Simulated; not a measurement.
# Mn2Al4O7, r2SCAN: a self-consistent calculation at fixed positions

Program: an electronic-structure code (development build), plane waves with its own PAW datasets. The cell is a crystal's, with a point defect. It was generated, and needn't be a real material.

## Input

Lengths are in Å, energies in eV and positions fractional. Keys for the starting density, mixing and convergence are left out.

```yaml
crystal:
  lattice:
    - [-0.000453, 3.958683, 3.961856]
    - [3.960169, 0.001663, 3.95974]
    - [3.966417, 3.962816, -0.004585]
  atoms:
    - { symbol: Mn, position: [0.962084, 0.046537, 0.954472] }
    - { symbol: Mn, position: [0.245299, 0.267088, 0.246434] }
    - { symbol: Al, position: [0.606427, 0.68214, 0.596025] }
    - { symbol: Al, position: [0.11325, 0.642559, 0.620034] }
    - { symbol: Al, position: [0.595322, 0.63488, 0.145173] }
    - { symbol: Al, position: [0.652166, 0.081448, 0.65251] }
    - { symbol: O, position: [0.418921, 0.851614, 0.891593] }
    - { symbol: O, position: [0.400685, 0.410844, 0.837978] }
    - { symbol: O, position: [0.903121, 0.428798, 0.814007] }
    - { symbol: O, position: [0.831835, 0.415736, 0.368916] }
    - { symbol: O, position: [0.89252, 0.87988, 0.850855] }
    - { symbol: O, position: [0.426797, 0.83923, 0.376501] }
    - { symbol: O, position: [0.872215, 0.907119, 0.411097] }
kpoints:
  mp_grid: { grid: [4, 4, 4], shift: [0.0, 0.0, 0.0] }
magnetization:
  spin_polarized: false
scf:
  occupations: { method: fermi_dirac }
  lower_state_search: "off"
hamiltonian:
  pseudopotentials: { kind: paw }
  xc: r2scan
total_charge: 2
basis:
  ecutwfc: 500
```

## Result

- Free energy: -13977.0807 eV per cell, -1075.1601 eV per atom (its zero depends on the PAW datasets)
- Energy extrapolated to zero smearing: -13976.9980 eV per cell
- Valence electrons: 82
- k-points at the start of the run: 36
- Spin: not polarised

Electrons near each atom are the smooth valence density's integral over a sphere (radii in Å: Mn 1.40, Al 1.40, O 0.95). The spheres may overlap, only waves up to 11 Å⁻¹ are summed, and the values aren't ionic charges.

| Atom | Electrons |
|---|---|
| Mn 1 | 15.80 |
| Mn 2 | 14.68 |
| Al 3 | 4.45 |
| Al 4 | 4.07 |
| Al 5 | 3.94 |
| Al 6 | 4.32 |
| O 7 | 5.90 |
| O 8 | 5.79 |
| O 9 | 5.91 |
| O 10 | 5.84 |
| O 11 | 6.10 |
| O 12 | 6.00 |
| O 13 | 5.93 |

Long-wave Fourier components of the smooth valence density, as its integral over the cell times exp(-iG·r), in electrons:

| h k l | d, Å | Re | Im |
|---|---|---|---|
| 0 0 1 | 4.581 | 10.2 | -0.63 |
| 1 0 0 | 4.574 | 11.5 | -0.94 |
| 1 1 1 | 4.574 | 4.60 | 15.2 |
| 0 1 0 | 4.571 | 9.70 | -5.75 |
| 0 1 1 | 3.963 | -0.70 | -3.81 |
| 1 1 0 | 3.963 | -0.27 | -4.61 |
| 1 0 1 | 3.960 | -2.46 | 0.53 |
| 1 0 -1 | 2.805 | 15.1 | -5.11 |
| 1 1 2 | 2.803 | 23.2 | 5.58 |
| 0 1 -1 | 2.802 | 15.1 | -4.43 |
| 2 1 1 | 2.800 | 22.5 | -0.96 |
| 1 2 1 | 2.800 | 23.0 | -6.05 |
| 1 -1 0 | 2.799 | 15.6 | 8.83 |
| 0 1 2 | 2.392 | 8.72 | 15.6 |

This state isn't known to be the ground state.
